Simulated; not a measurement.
# Ga2Pt2Cd2Sb2Te2I2, LDA: a self-consistent calculation at fixed positions

Program: an electronic-structure code (development build), plane waves with its own PAW datasets. The cell is a stack of two films. It was generated, and needn't be a real material.

## Input

Lengths are in Å, energies in eV and positions fractional. Keys for the starting density, mixing and convergence are left out.

```yaml
crystal:
  lattice:
    - [7.50394, 0.204182, -0.128865]
    - [-1.403687, -4.053182, 0.025378]
    - [-0.180061, -0.008073, 10.220631]
  atoms:
    - { symbol: Ga, position: [0.614504, 0.639411, 0.053507] }
    - { symbol: Ga, position: [0.166321, 0.852668, 0.1172] }
    - { symbol: Pt, position: [0.252539, 0.42641, 0.223771] }
    - { symbol: Pt, position: [0.844956, 0.725338, 0.280633] }
    - { symbol: Cd, position: [0.512069, 0.017925, 0.233469] }
    - { symbol: Cd, position: [0.848945, 0.20134, 0.057263] }
    - { symbol: Sb, position: [0.997321, 0.409299, 0.691299] }
    - { symbol: Sb, position: [0.515415, 0.104628, 0.665862] }
    - { symbol: Te, position: [0.294927, 0.54541, 0.551347] }
    - { symbol: Te, position: [0.205484, 0.038148, 0.846476] }
    - { symbol: I, position: [0.834059, 0.783271, 0.490426] }
    - { symbol: I, position: [0.650765, 0.692204, 0.860703] }
kpoints:
  mp_grid: { grid: [3, 5, 2], shift: [0.5, 0.5, 0.0] }
magnetization:
  spin_polarized: true
scf:
  occupations: { method: cold, width: 0.0175 }
hamiltonian:
  pseudopotentials: { kind: paw }
  xc: lda
basis:
  ecutwfc: 420
```

## Result

- Free energy: -89170.0387 eV per cell, -7430.8366 eV per atom (its zero depends on the PAW datasets)
- Energy extrapolated to zero smearing: -89170.0385 eV per cell
- Valence electrons: 198
- k-points at the start of the run: 16
- Spin: collinear, with every site's spin moment under 0.01 μB

Electrons near each atom are the smooth valence density's integral over a sphere (radii in Å: Ga 1.40, Pt 1.40, Cd 1.40, Sb 1.40, Te 1.40, I 1.40). The spheres may overlap, only waves up to 11 Å⁻¹ are summed, and the values aren't ionic charges.

| Atom | Electrons |
|---|---|
| Ga 1 | 12.84 |
| Ga 2 | 12.12 |
| Pt 3 | 16.92 |
| Pt 4 | 17.21 |
| Cd 5 | 18.78 |
| Cd 6 | 18.81 |
| Sb 7 | 13.11 |
| Sb 8 | 13.14 |
| Te 9 | 14.23 |
| Te 10 | 14.08 |
| I 11 | 15.49 |
| I 12 | 15.56 |

Long-wave Fourier components of the smooth valence density, as its integral over the cell times exp(-iG·r), in electrons:

| h k l | d, Å | Re | Im |
|---|---|---|---|
| 0 0 1 | 10.216 | 16.8 | -18.2 |
| 1 0 0 | 7.021 | -2.85 | 10.6 |
| 1 0 -1 | 5.876 | -7.82 | 7.21 |
| 1 0 1 | 5.700 | 1.83 | 7.97 |
| 0 0 2 | 5.108 | -20.0 | -31.2 |
| 1 0 -2 | 4.196 | 22.3 | 18.3 |
| 1 -1 0 | 4.176 | 8.39 | 7.77 |
| 1 0 2 | 4.068 | 0.01 | 19.2 |
| 0 1 0 | 4.013 | 3.55 | 18.5 |
| 1 -1 -1 | 3.892 | 0.14 | 0.82 |
| 1 -1 1 | 3.840 | 4.76 | -0.55 |
| 0 1 1 | 3.736 | 24.8 | -11.8 |
| 0 1 -1 | 3.735 | 0.72 | -3.43 |
| 2 0 0 | 3.511 | -18.2 | 2.97 |

This state isn't known to be the ground state.
